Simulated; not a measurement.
# Au4S8Ca4, PBE: a self-consistent calculation at fixed positions

Program: an electronic-structure code (development build), plane waves with its own PAW datasets. The cell is a known structure type with other elements put in, then strained and with its atoms displaced. It was generated, and needn't be a real material.

## Input

Lengths are in Å, energies in eV and positions fractional. Keys for the starting density, mixing and convergence are left out.

```yaml
crystal:
  lattice:
    - [6.923625, 0.017175, 0.021594]
    - [0.020573, 8.366304, 0.011442]
    - [-1.729297, 0.004525, 6.410506]
  atoms:
    - { symbol: Au, position: [0.243083, 0.635283, 0.033227] }
    - { symbol: Au, position: [0.803331, 0.129258, 0.49795] }
    - { symbol: Au, position: [0.780983, 0.351667, 0.967204] }
    - { symbol: Au, position: [0.188042, 0.885867, 0.509856] }
    - { symbol: S, position: [0.430114, 0.806424, 0.242796] }
    - { symbol: S, position: [0.585562, 0.329878, 0.264416] }
    - { symbol: S, position: [0.590846, 0.137389, 0.733351] }
    - { symbol: S, position: [0.421356, 0.659424, 0.748228] }
    - { symbol: Ca, position: [0.277901, 0.363698, 0.483593] }
    - { symbol: Ca, position: [0.70369, 0.886148, 0.031971] }
    - { symbol: Ca, position: [0.734124, 0.646074, 0.524123] }
    - { symbol: Ca, position: [0.294258, 0.125525, 0.997709] }
    - { symbol: S, position: [0.983474, 0.569187, 0.221685] }
    - { symbol: S, position: [0.050402, 0.077096, 0.293358] }
    - { symbol: S, position: [0.983078, 0.407864, 0.766207] }
    - { symbol: S, position: [0.996812, 0.926055, 0.725331] }
kpoints:
  mp_grid: { grid: [3, 2, 3], shift: [0.0, 0.5, 0.0] }
magnetization:
  spin_polarized: false
scf:
  occupations: { method: fermi_dirac }
  lower_state_search: "off"
hamiltonian:
  pseudopotentials: { kind: paw }
  xc: pbe
basis:
  ecutwfc: 420
```

## Result

- Free energy: -67093.3737 eV per cell, -4193.3359 eV per atom (its zero depends on the PAW datasets)
- Energy extrapolated to zero smearing: -67093.2164 eV per cell
- Valence electrons: 164
- k-points at the start of the run: 9
- Spin: not polarised

Electrons near each atom are the smooth valence density's integral over a sphere (radii in Å: Au 1.40, S 1.32, Ca 1.40). The spheres may overlap, only waves up to 11 Å⁻¹ are summed, and the values aren't ionic charges.

| Atom | Electrons |
|---|---|
| Au 1 | 17.93 |
| Au 2 | 17.91 |
| Au 3 | 17.89 |
| Au 4 | 18.06 |
| S 5 | 5.54 |
| S 6 | 5.28 |
| S 7 | 5.36 |
| S 8 | 5.26 |
| Ca 9 | 8.35 |
| Ca 10 | 8.38 |
| Ca 11 | 8.38 |
| Ca 12 | 8.35 |
| S 13 | 5.25 |
| S 14 | 5.55 |
| S 15 | 5.42 |
| S 16 | 5.53 |

Long-wave Fourier components of the smooth valence density, as its integral over the cell times exp(-iG·r), in electrons:

| h k l | d, Å | Re | Im |
|---|---|---|---|
| 0 1 0 | 8.366 | 5.03 | -2.23 |
| 1 0 0 | 6.690 | 11.3 | 0.46 |
| 0 0 1 | 6.416 | -2.27 | -0.22 |
| 1 0 -1 | 5.373 | -2.63 | -2.70 |
| 1 1 0 | 5.239 | 34.3 | -2.82 |
| 1 -1 0 | 5.211 | -26.0 | 2.88 |
| 0 1 1 | 5.098 | -20.3 | 1.83 |
| 0 1 -1 | 5.085 | -28.3 | -0.31 |
| 1 1 -1 | 4.525 | -13.9 | -2.89 |
| 1 -1 -1 | 4.517 | -22.2 | 6.29 |
| 0 2 0 | 4.183 | -5.34 | -1.66 |
| 1 0 1 | 4.130 | -15.3 | 0.85 |
| 1 1 1 | 3.711 | -8.18 | 0.98 |
| 1 -1 1 | 3.696 | -17.7 | 2.43 |

This state isn't known to be the ground state.
